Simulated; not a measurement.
# BiAgCs2Br6, a composed functional: a self-consistent calculation at fixed positions

Program: an electronic-structure code (development build), plane waves with its own PAW datasets. The cell is disordered. It was generated, and needn't be a real material.

## Input

Lengths are in Å, energies in eV and positions fractional. Keys for the starting density, mixing and convergence are left out.

```yaml
crystal:
  lattice:
    - [6.623607, -0.008308, 0.613007]
    - [-1.116173, 8.398339, -0.339802]
    - [-0.668863, 0.46375, 6.559281]
  atoms:
    - { symbol: Bi, position: [0.515853, 0.087873, 0.999551] }
    - { symbol: Ag, position: [0.233018, 0.825362, 0.753721] }
    - { symbol: Cs, position: [0.941232, 0.807591, 0.251756] }
    - { symbol: Cs, position: [0.978009, 0.293221, 0.655441] }
    - { symbol: Br, position: [0.79193, 0.386881, 0.147356] }
    - { symbol: Br, position: [0.381644, 0.326844, 0.279371] }
    - { symbol: Br, position: [0.468975, 0.487301, 0.894336] }
    - { symbol: Br, position: [0.740085, 0.879672, 0.745567] }
    - { symbol: Br, position: [0.395201, 0.639218, 0.427387] }
    - { symbol: Br, position: [0.51164, 0.044536, 0.458883] }
kpoints:
  mp_grid: { grid: [3, 2, 3], shift: [0.0, 0.5, 0.0] }
magnetization:
  spin_polarized: false
scf:
  occupations: { method: fermi_dirac }
  lower_state_search: "off"
hamiltonian:
  pseudopotentials: { kind: paw }
  xc: { exchange: rpbe, correlation: pbe }
basis:
  ecutwfc: 420
```

## Result

- Free energy: -48111.9138 eV per cell, -4811.1914 eV per atom (its zero depends on the PAW datasets)
- Energy extrapolated to zero smearing: -48111.7935 eV per cell
- Valence electrons: 94
- k-points at the start of the run: 9
- Spin: not polarised

Electrons near each atom are the smooth valence density's integral over a sphere (radii in Å: Bi 1.40, Ag 1.40, Cs 1.40, Br 1.40). The spheres may overlap, only waves up to 11 Å⁻¹ are summed, and the values aren't ionic charges.

| Atom | Electrons |
|---|---|
| Bi 1 | 12.59 |
| Ag 2 | 17.81 |
| Cs 3 | 6.70 |
| Cs 4 | 6.70 |
| Br 5 | 6.09 |
| Br 6 | 6.00 |
| Br 7 | 5.97 |
| Br 8 | 6.05 |
| Br 9 | 6.02 |
| Br 10 | 6.01 |

Long-wave Fourier components of the smooth valence density, as its integral over the cell times exp(-iG·r), in electrons:

| h k l | d, Å | Re | Im |
|---|---|---|---|
| 0 1 0 | 8.393 | 12.8 | 5.86 |
| 0 0 1 | 6.603 | 5.26 | 11.0 |
| 1 0 0 | 6.590 | -17.0 | -9.24 |
| 1 -1 0 | 5.563 | -18.7 | -8.85 |
| 0 1 1 | 5.299 | -10.6 | 4.01 |
| 0 1 -1 | 5.087 | 16.3 | -16.9 |
| 1 1 0 | 4.872 | 7.59 | 6.68 |
| 1 0 -1 | 4.673 | -20.1 | 2.08 |
| 1 0 1 | 4.656 | 4.03 | 8.36 |
| 1 -1 -1 | 4.321 | 0.69 | 0.45 |
| 0 2 0 | 4.196 | -6.35 | 15.5 |
| 1 -1 1 | 4.191 | -8.61 | -23.2 |
| 1 1 1 | 3.962 | 8.32 | 17.2 |
| 1 1 -1 | 3.880 | -13.3 | -6.08 |

This state isn't known to be the ground state.
